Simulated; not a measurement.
# Cu3S2, a composed functional: a self-consistent calculation at fixed positions

Program: an electronic-structure code (development build), plane waves with its own PAW datasets. The cell is a known structure type with other elements put in, then strained and with its atoms displaced. It was generated, and needn't be a real material.

## Input

Lengths are in Å, energies in eV and positions fractional. Keys for the starting density, mixing and convergence are left out.

```yaml
crystal:
  lattice:
    - [0.004513, 3.531294, -0.008383]
    - [3.538553, 0.004513, 0.013309]
    - [1.749815, 1.781583, -5.805854]
  atoms:
    - { symbol: Cu, position: [0.943499, 0.02842, 0.96369], spin: 1.0 }
    - { symbol: S, position: [0.334876, 0.415711, 0.245483] }
    - { symbol: S, position: [0.633225, 0.647042, 0.704973] }
    - { symbol: Cu, position: [0.766662, 0.262543, 0.51615], spin: 1.0 }
    - { symbol: Cu, position: [0.227352, 0.696747, 0.450573], spin: 1.0 }
kpoints:
  mp_grid: { grid: [3, 3, 2], shift: [0, 0, 0] }
magnetization:
  spin_polarized: true
scf:
  occupations: { method: gaussian, width: 0.0283 }
hamiltonian:
  pseudopotentials: { kind: paw }
  xc:
    exchange: pbe
    correlation: pbe
    exx: { coeff: 0.163, omega: 0.224 }
basis:
  ecutwfc: 420
```

## Result

The hybrid ran on the mesh above. Its free energy and density were then corrected to a 5×5×3 mesh, by adding the change that a PBE run showed between the two meshes.

- Free energy: -21675.2261 eV per cell, -4335.0452 eV per atom (its zero depends on the PAW datasets)
- Valence electrons: 69
- k-points at the start of the run: 10
- Spin: collinear
- Total spin moment of the cell: about 0.2 μB

Electrons near each atom are the smooth valence density's integral over a sphere (radii in Å: Cu 1.40, S 1.32). The spheres may overlap, only waves up to 11 Å⁻¹ are summed, and the values aren't ionic charges. The spin moments are the program's own, from other spheres that don't overlap.

| Atom | Electrons | Spin moment, μB |
|---|---|---|
| Cu 1 | 17.96 | 0.01 |
| S 2 | 6.10 | 0.04 |
| S 3 | 5.77 | 0.04 |
| Cu 4 | 19.69 | 0.03 |
| Cu 5 | 19.84 | 0.04 |

Long-wave Fourier components of the smooth valence density, as its integral over the cell times exp(-iG·r), in electrons:

| h k l | d, Å | Re | Im |
|---|---|---|---|
| 0 0 1 | 5.808 | -18.2 | 0.18 |
| 0 1 0 | 3.392 | 4.13 | -2.62 |
| 1 0 1 | 3.383 | -1.50 | 6.06 |
| 0 1 1 | 3.378 | 23.7 | 3.77 |
| 1 0 0 | 3.374 | 14.4 | 5.04 |
| 0 0 2 | 2.904 | 34.1 | 10.3 |
| 0 1 -1 | 2.622 | 15.5 | -6.46 |
| 1 0 2 | 2.615 | 25.8 | 14.3 |
| 1 0 -1 | 2.603 | 19.2 | 1.34 |
| 0 1 2 | 2.602 | 1.64 | -1.14 |
| 1 1 1 | 2.503 | -6.21 | -0.20 |
| 1 -1 0 | 2.496 | -11.5 | 10.7 |
| 1 -1 1 | 2.301 | 34.4 | 8.73 |
| 1 1 0 | 2.300 | 35.8 | 5.78 |

This state isn't known to be the ground state.
